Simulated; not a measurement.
# CoSe4SnTi2, PBEsol +U: a self-consistent calculation at fixed positions

Program: an electronic-structure code (development build), plane waves with its own PAW datasets. The cell is a known structure type with other elements put in, at an estimated volume. It was generated, and needn't be a real material.

## Input

Lengths are in Å, energies in eV and positions fractional. Keys for the starting density, mixing and convergence are left out.

```yaml
crystal:
  lattice:
    - [0.0, 5.706933, 0.0]
    - [5.706933, 0.0, 0.0]
    - [2.853467, 2.853467, -5.696562]
  atoms:
    - { symbol: Co, position: [0.0, 0.0, 0.0], spin: 3, spin_axis: [0.40874, 0.40874, -0.816] }
    - { symbol: Se, position: [0.3702, 0.3702, 0.7384] }
    - { symbol: Se, position: [0.6298, 0.1086, 0.2616] }
    - { symbol: Se, position: [0.8914, 0.8914, 0.7384] }
    - { symbol: Se, position: [0.1086, 0.6298, 0.2616] }
    - { symbol: Sn, position: [0.5, 0.5, 0.0] }
    - { symbol: Ti, position: [0.75, 0.25, 0.5], spin: -1, spin_axis: [0.40874, 0.40874, -0.816] }
    - { symbol: Ti, position: [0.25, 0.75, 0.5], spin: 1, spin_axis: [0.40874, 0.40874, -0.816] }
kpoints:
  mp_grid: { grid: [4, 4, 3], shift: [0.0, 0.0, 0.5] }
magnetization:
  noncollinear: true
  spin_orbit: false
scf:
  occupations: { method: fermi_dirac, width: 0.0812 }
hamiltonian:
  pseudopotentials: { kind: paw }
  xc: pbesol
  hubbard:
    projectors: all-electron-ortho-atomic
    sites:
      - { species: Co, l: d, u_eff: 3.34 }
      - { species: Ti, l: d, u_eff: 1.17 }
basis:
  ecutwfc: 420
```

## Result

- Free energy: -37686.0564 eV per cell, -4710.7571 eV per atom (its zero depends on the PAW datasets)
- Energy extrapolated to zero smearing: -37686.0033 eV per cell
- Valence electrons: 119
- k-points at the start of the run: 48
- Spin: spinor wavefunctions
- Total spin moment of the cell: about (-0.3, 0.5, 0.9) μB

Electrons near each atom are the smooth valence density's integral over a sphere (radii in Å: Co 1.39, Se 1.40, Sn 1.40, Ti 1.40). The spheres may overlap, only waves up to 11 Å⁻¹ are summed, and the values aren't ionic charges. The spin moments are the program's own, under a smooth weight round each atom that overlaps its neighbours', so an atom can show some of a neighbour's spin and they needn't add up to the total.

| Atom | Electrons | Spin moment (x, y, z), μB |
|---|---|---|
| Co 1 | 16.45 | 0.58, -0.80, -1.47 |
| Se 2 | 15.29 | 0.01, -0.01, -0.02 |
| Se 3 | 15.30 | 0.00, -0.01, -0.01 |
| Se 4 | 15.29 | 0.01, -0.01, -0.02 |
| Se 5 | 15.30 | 0.00, -0.01, -0.01 |
| Sn 6 | 12.38 | 0.00, 0.00, 0.01 |
| Ti 7 | 11.08 | -0.36, 0.50, 0.91 |
| Ti 8 | 11.08 | -0.36, 0.50, 0.91 |

Eigenvalues of the Hubbard occupation matrices (spin and orbital together):

- Co 1 3d: 0.10 0.11 0.86 0.94 0.96 0.96 0.97 0.98 0.98 0.98
- Ti 7 3d: 0.07 0.11 0.16 0.16 0.18 0.25 0.28 0.34 0.58 0.78
- Ti 8 3d: 0.07 0.11 0.16 0.16 0.18 0.25 0.28 0.34 0.58 0.78

Long-wave Fourier components of the smooth valence density, as its integral over the cell times exp(-iG·r), in electrons:

| h k l | d, Å | Re | Im |
|---|---|---|---|
| 0 0 1 | 5.697 | 2.62 | -0.01 |
| 0 1 1 | 5.103 | 6.44 | -0.01 |
| 1 0 1 | 5.103 | 6.44 | -0.01 |
| 0 1 0 | 5.103 | 6.44 | 0.01 |
| 1 0 0 | 5.103 | 6.44 | 0.01 |
| 1 -1 0 | 4.035 | 6.74 | 0.00 |
| 1 1 1 | 4.035 | 6.76 | 0.00 |
| 1 1 2 | 3.293 | 37.5 | -45.9 |
| 1 -1 1 | 3.293 | 37.5 | 45.9 |
| 1 -1 -1 | 3.293 | 37.5 | -45.9 |
| 1 1 0 | 3.293 | 37.5 | 45.9 |
| 0 1 2 | 3.162 | 2.11 | -0.06 |
| 1 0 2 | 3.162 | 2.11 | -0.06 |
| 0 1 -1 | 3.162 | 2.11 | 0.05 |

This state isn't known to be the ground state.
